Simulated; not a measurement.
# TiBe7S8, PBE +U: a self-consistent calculation at fixed positions

Program: an electronic-structure code (development build), plane waves with its own PAW datasets. The cell is a crystal's, with a point defect. It was generated, and needn't be a real material.

## Input

Lengths are in Å, energies in eV and positions fractional. Keys for the starting density, mixing and convergence are left out.

```yaml
crystal:
  lattice:
    - [0.0, 4.86483265, 4.86483265]
    - [4.86483265, 0.0, 4.86483265]
    - [4.86483265, 4.86483265, 0.0]
  atoms:
    - { symbol: Ti, position: [0.0, 0.0, 0.0], spin: 1.0 }
    - { symbol: Be, position: [0.0, 0.0, 0.5] }
    - { symbol: Be, position: [0.0, 0.5, 0.0] }
    - { symbol: Be, position: [0.0, 0.5, 0.5] }
    - { symbol: Be, position: [0.5, 0.0, 0.0] }
    - { symbol: Be, position: [0.5, 0.0, 0.5] }
    - { symbol: Be, position: [0.5, 0.5, 0.0] }
    - { symbol: Be, position: [0.5, 0.5, 0.5] }
    - { symbol: S, position: [0.125, 0.125, 0.125] }
    - { symbol: S, position: [0.125, 0.125, 0.625] }
    - { symbol: S, position: [0.125, 0.625, 0.125] }
    - { symbol: S, position: [0.125, 0.625, 0.625] }
    - { symbol: S, position: [0.625, 0.125, 0.125] }
    - { symbol: S, position: [0.625, 0.125, 0.625] }
    - { symbol: S, position: [0.625, 0.625, 0.125] }
    - { symbol: S, position: [0.625, 0.625, 0.625] }
kpoints:
  mp_grid: { grid: [3, 3, 3], shift: [0.0, 0.0, 0.0] }
magnetization:
  spin_polarized: true
scf:
  occupations: { method: fermi_dirac }
hamiltonian:
  pseudopotentials: { kind: paw }
  xc: pbe
  hubbard:
    projectors: all-electron-ortho-atomic
    sites: [{ species: Ti, l: d, u_eff: 3.34 }]
basis:
  ecutwfc: 420
total_charge: 1
```

## Result

- Free energy: -10384.5659 eV per cell, -649.0354 eV per atom (its zero depends on the PAW datasets)
- Energy extrapolated to zero smearing: -10384.5657 eV per cell
- Valence electrons: 73
- k-points at the start of the run: 14 (the crystal's symmetry wasn't imposed)
- Spin: collinear
- Total spin moment of the cell: about 1.0 μB

Electrons near each atom are the smooth valence density's integral over a sphere (radii in Å: Ti 1.40, Be 1.31, S 1.32). The spheres may overlap, only waves up to 11 Å⁻¹ are summed, and the values aren't ionic charges. The spin moments are the program's own, from other spheres that don't overlap.

| Atom | Electrons | Spin moment, μB |
|---|---|---|
| Ti 1 | 12.00 | 0.63 |
| Be 2 | 2.35 | 0.01 |
| Be 3 | 2.35 | 0.01 |
| Be 4 | 2.33 | 0.00 |
| Be 5 | 2.33 | 0.00 |
| Be 6 | 2.35 | 0.01 |
| Be 7 | 2.35 | 0.01 |
| Be 8 | 2.36 | 0.00 |
| S 9 | 5.72 | 0.00 |
| S 10 | 5.72 | 0.00 |
| S 11 | 5.72 | 0.00 |
| S 12 | 5.55 | 0.00 |
| S 13 | 5.72 | 0.00 |
| S 14 | 5.55 | 0.00 |
| S 15 | 5.55 | 0.00 |
| S 16 | 5.55 | 0.00 |

Eigenvalues of the Hubbard occupation matrices (spin up; spin down):

- Ti 1 3d: 0.12 0.26 0.28 0.28 0.93; 0.09 0.11 0.24 0.26 0.26

Long-wave Fourier components of the smooth valence density, as its integral over the cell times exp(-iG·r), in electrons:

| h k l | d, Å | Re | Im |
|---|---|---|---|
| 0 0 1 | 5.617 | 8.66 | 0.06 |
| 0 1 0 | 5.617 | 8.66 | 0.06 |
| 1 0 0 | 5.617 | 8.66 | 0.06 |
| 1 1 1 | 5.617 | 8.66 | -0.06 |
| 0 1 1 | 4.865 | 8.41 | 0.00 |
| 1 0 1 | 4.865 | 8.40 | 0.00 |
| 1 1 0 | 4.865 | 8.40 | 0.00 |
| 1 2 1 | 3.440 | 7.39 | 0.00 |
| 2 1 1 | 3.440 | 7.26 | 0.00 |
| 0 1 -1 | 3.440 | 7.26 | 0.00 |
| 1 0 -1 | 3.440 | 7.39 | 0.00 |
| 1 1 2 | 3.440 | 7.39 | 0.00 |
| 1 -1 0 | 3.440 | 7.39 | 0.00 |
| 0 1 2 | 2.934 | 6.77 | -0.01 |

This state isn't known to be the ground state.
